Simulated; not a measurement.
# ZrCl, r2SCAN: a self-consistent calculation at fixed positions

Program: an electronic-structure code (development build), plane waves with its own PAW datasets. The cell is a known structure type with other elements put in, at an estimated volume. It was generated, and needn't be a real material.

## Input

Lengths are in Å, energies in eV and positions fractional. Keys for the starting density, mixing and convergence are left out.

```yaml
crystal:
  lattice:
    - [0.0, 2.90823, 2.90823]
    - [2.90823, 0.0, 2.90823]
    - [2.90823, 2.90823, 0.0]
  atoms:
    - { symbol: Zr, position: [0.0, 0.0, 0.0] }
    - { symbol: Cl, position: [0.5, 0.5, 0.5] }
kpoints:
  mp_grid: { grid: [5, 5, 5], shift: [0.0, 0.0, 0.0] }
magnetization:
  spin_polarized: false
scf:
  occupations: { method: fermi_dirac }
  lower_state_search: "off"
hamiltonian:
  pseudopotentials: { kind: paw }
  xc: r2scan
basis:
  ecutwfc: 500
```

## Result

- Free energy: -5278.6573 eV per cell, -2639.3286 eV per atom (its zero depends on the PAW datasets)
- Energy extrapolated to zero smearing: -5278.6022 eV per cell
- Valence electrons: 19
- k-points at the start of the run: 10
- Spin: not polarised

Electrons near each atom are the smooth valence density's integral over a sphere (radii in Å: Zr 1.40, Cl 1.28). The spheres may overlap, only waves up to 11 Å⁻¹ are summed, and the values aren't ionic charges.

| Atom | Electrons |
|---|---|
| Zr 1 | 9.82 |
| Cl 2 | 6.26 |

Long-wave Fourier components of the smooth valence density, as the integral over the cell of the density times exp(-iG·r), in electrons:

| h k l | d, Å | Re | Im |
|---|---|---|---|
| 0 1 0 | 3.358 | 2.64 | 0.00 |
| 1 0 0 | 3.358 | 2.64 | 0.00 |
| 0 0 1 | 3.358 | 2.64 | 0.00 |
| 1 1 1 | 3.358 | 2.64 | 0.00 |
| 0 1 1 | 2.908 | 8.91 | 0.00 |
| 1 0 1 | 2.908 | 8.91 | 0.00 |
| 1 1 0 | 2.908 | 8.91 | 0.00 |
| 0 1 -1 | 2.056 | 4.96 | 0.00 |
| 1 0 -1 | 2.056 | 4.96 | 0.00 |
| 1 1 2 | 2.056 | 4.96 | 0.00 |
| 1 2 1 | 2.056 | 4.96 | 0.00 |
| 1 -1 0 | 2.056 | 4.96 | 0.00 |
| 2 1 1 | 2.056 | 4.96 | 0.00 |
| 0 2 1 | 1.754 | 1.59 | 0.00 |

This state isn't known to be the ground state.
